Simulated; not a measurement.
# VN, PBE with spin-orbit coupling: a self-consistent calculation at fixed positions

Program: an electronic-structure code (development build), plane waves with its own PAW datasets. The cell matches entry 1011318 of the Crystallography Open Database, at 0.901 times its volume per atom.

## Input

Lengths are in Å, energies in eV and positions fractional. Keys for the starting density, mixing and convergence are left out.

```yaml
crystal:
  lattice:
    - [0.0, 2.067001, 2.067001]
    - [2.067001, 0.0, 2.067001]
    - [2.067001, 2.067001, 0.0]
  atoms:
    - { symbol: V, position: [0.5, 0.5, 0.5] }
    - { symbol: "N", position: [0.0, 0.0, 0.0] }
kpoints:
  mp_grid: { grid: [7, 7, 7], shift: [0.0, 0.0, 0.0] }
magnetization:
  noncollinear: true
  spin_orbit: true
scf:
  occupations: { method: fermi_dirac }
hamiltonian:
  pseudopotentials: { kind: paw_fr }
  xc: pbe
basis:
  ecutwfc: 420
```

## Result

- Free energy: -3298.4729 eV per cell, -1649.2364 eV per atom (its zero depends on the PAW datasets)
- Energy extrapolated to zero smearing: -3298.4459 eV per cell
- Valence electrons: 18
- k-points at the start of the run: 20
- Spin: spinor wavefunctions, with every site's spin moment under 0.01 μB

Electrons near each atom are the smooth valence density's integral over a sphere (radii in Å: V 1.40, N 1.02). The spheres may overlap, only waves up to 11 Å⁻¹ are summed, and the values aren't ionic charges.

| Atom | Electrons |
|---|---|
| V 1 | 13.03 |
| N 2 | 5.07 |

Long-wave Fourier components of the smooth valence density, as its integral over the cell times exp(-iG·r), in electrons:

| h k l | d, Å | Re | Im |
|---|---|---|---|
| 0 0 1 | 2.387 | -4.17 | 0.00 |
| 0 1 0 | 2.387 | -4.17 | 0.00 |
| 1 0 0 | 2.387 | -4.17 | 0.00 |
| 1 1 1 | 2.387 | -4.17 | 0.00 |
| 0 1 1 | 2.067 | 8.11 | 0.00 |
| 1 0 1 | 2.067 | 8.11 | 0.00 |
| 1 1 0 | 2.067 | 8.11 | 0.00 |
| 0 1 -1 | 1.462 | 4.51 | 0.00 |
| 1 0 -1 | 1.462 | 4.51 | 0.00 |
| 1 1 2 | 1.462 | 4.51 | 0.00 |
| 1 2 1 | 1.462 | 4.51 | 0.00 |
| 1 -1 0 | 1.462 | 4.51 | 0.00 |
| 2 1 1 | 1.462 | 4.51 | 0.00 |
| 0 1 2 | 1.246 | -1.96 | 0.00 |

This state isn't known to be the ground state.
